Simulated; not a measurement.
# Au12Mg4, PBE: a self-consistent calculation at fixed positions

Program: an electronic-structure code (development build), plane waves with its own PAW datasets. The cell is a known structure type with other elements put in, at an estimated volume. It was generated, and needn't be a real material.

## Input

Lengths are in Å, energies in eV and positions fractional. Keys for the starting density, mixing and convergence are left out.

```yaml
crystal:
  lattice:
    - [0.0, 5.601428, 0.0]
    - [8.349488, -2.800714, 0.0]
    - [0.0, 0.0, -5.610455]
  atoms:
    - { symbol: Au, position: [0.5, 0.5, 0.75] }
    - { symbol: Au, position: [0.0, 0.5, 0.25] }
    - { symbol: Au, position: [0.5, 0.5, 0.25] }
    - { symbol: Au, position: [0.0, 0.5, 0.75] }
    - { symbol: Mg, position: [0.364, 0.728, 0.0] }
    - { symbol: Mg, position: [0.136, 0.272, 0.5] }
    - { symbol: Mg, position: [0.636, 0.272, 0.0] }
    - { symbol: Mg, position: [0.864, 0.728, 0.5] }
    - { symbol: Au, position: [0.166, 0.332, 0.0] }
    - { symbol: Au, position: [0.334, 0.668, 0.5] }
    - { symbol: Au, position: [0.834, 0.668, 0.0] }
    - { symbol: Au, position: [0.666, 0.332, 0.5] }
    - { symbol: Au, position: [0.19, 0.0, 0.69] }
    - { symbol: Au, position: [0.31, 0.0, 0.19] }
    - { symbol: Au, position: [0.81, 0.0, 0.31] }
    - { symbol: Au, position: [0.69, 0.0, 0.81] }
kpoints:
  mp_grid: { grid: [4, 2, 3], shift: [0.0, 0.5, 0.5] }
magnetization:
  spin_polarized: false
scf:
  occupations: { method: methfessel_paxton, width: 0.0123 }
  lower_state_search: "off"
hamiltonian:
  pseudopotentials: { kind: paw }
  xc: pbe
basis:
  ecutwfc: 420
```

## Result

- Free energy: -165480.1177 eV per cell, -10342.5074 eV per atom (its zero depends on the PAW datasets)
- Energy extrapolated to zero smearing: -165480.1177 eV per cell
- Valence electrons: 268
- k-points at the start of the run: 8
- Spin: not polarised

Electrons near each atom are the smooth valence density's integral over a sphere (radii in Å: Au 1.40, Mg 1.40). The spheres may overlap, only waves up to 11 Å⁻¹ are summed, and the values aren't ionic charges.

| Atom | Electrons |
|---|---|
| Au 1 | 18.66 |
| Au 2 | 18.66 |
| Au 3 | 18.66 |
| Au 4 | 18.66 |
| Mg 5 | 9.23 |
| Mg 6 | 9.23 |
| Mg 7 | 9.23 |
| Mg 8 | 9.23 |
| Au 9 | 18.45 |
| Au 10 | 18.45 |
| Au 11 | 18.45 |
| Au 12 | 18.45 |
| Au 13 | 17.78 |
| Au 14 | 17.78 |
| Au 15 | 17.78 |
| Au 16 | 17.78 |

Long-wave Fourier components of the smooth valence density, as its integral over the cell times exp(-iG·r), in electrons:

| h k l | d, Å | Re | Im |
|---|---|---|---|
| 0 1 0 | 8.350 | -39.9 | 0.00 |
| 0 2 0 | 4.175 | 55.8 | 0.00 |
| 1 0 1 | 3.857 | 0.04 | 0.00 |
| 1 0 -1 | 3.857 | 0.04 | 0.00 |
| 1 -1 1 | 3.857 | 0.04 | 0.00 |
| 1 -1 -1 | 3.857 | 0.04 | 0.00 |
| 1 1 1 | 3.229 | -32.0 | 0.00 |
| 1 1 -1 | 3.229 | -32.0 | 0.00 |
| 1 -2 1 | 3.229 | -32.0 | 0.00 |
| 1 -2 -1 | 3.229 | -32.0 | 0.00 |
| 0 0 2 | 2.805 | -4.53 | 0.00 |
| 2 -1 0 | 2.801 | -4.44 | 0.00 |
| 0 3 0 | 2.783 | 54.8 | 0.00 |
| 0 1 2 | 2.659 | -12.8 | 0.00 |

This state isn't known to be the ground state.
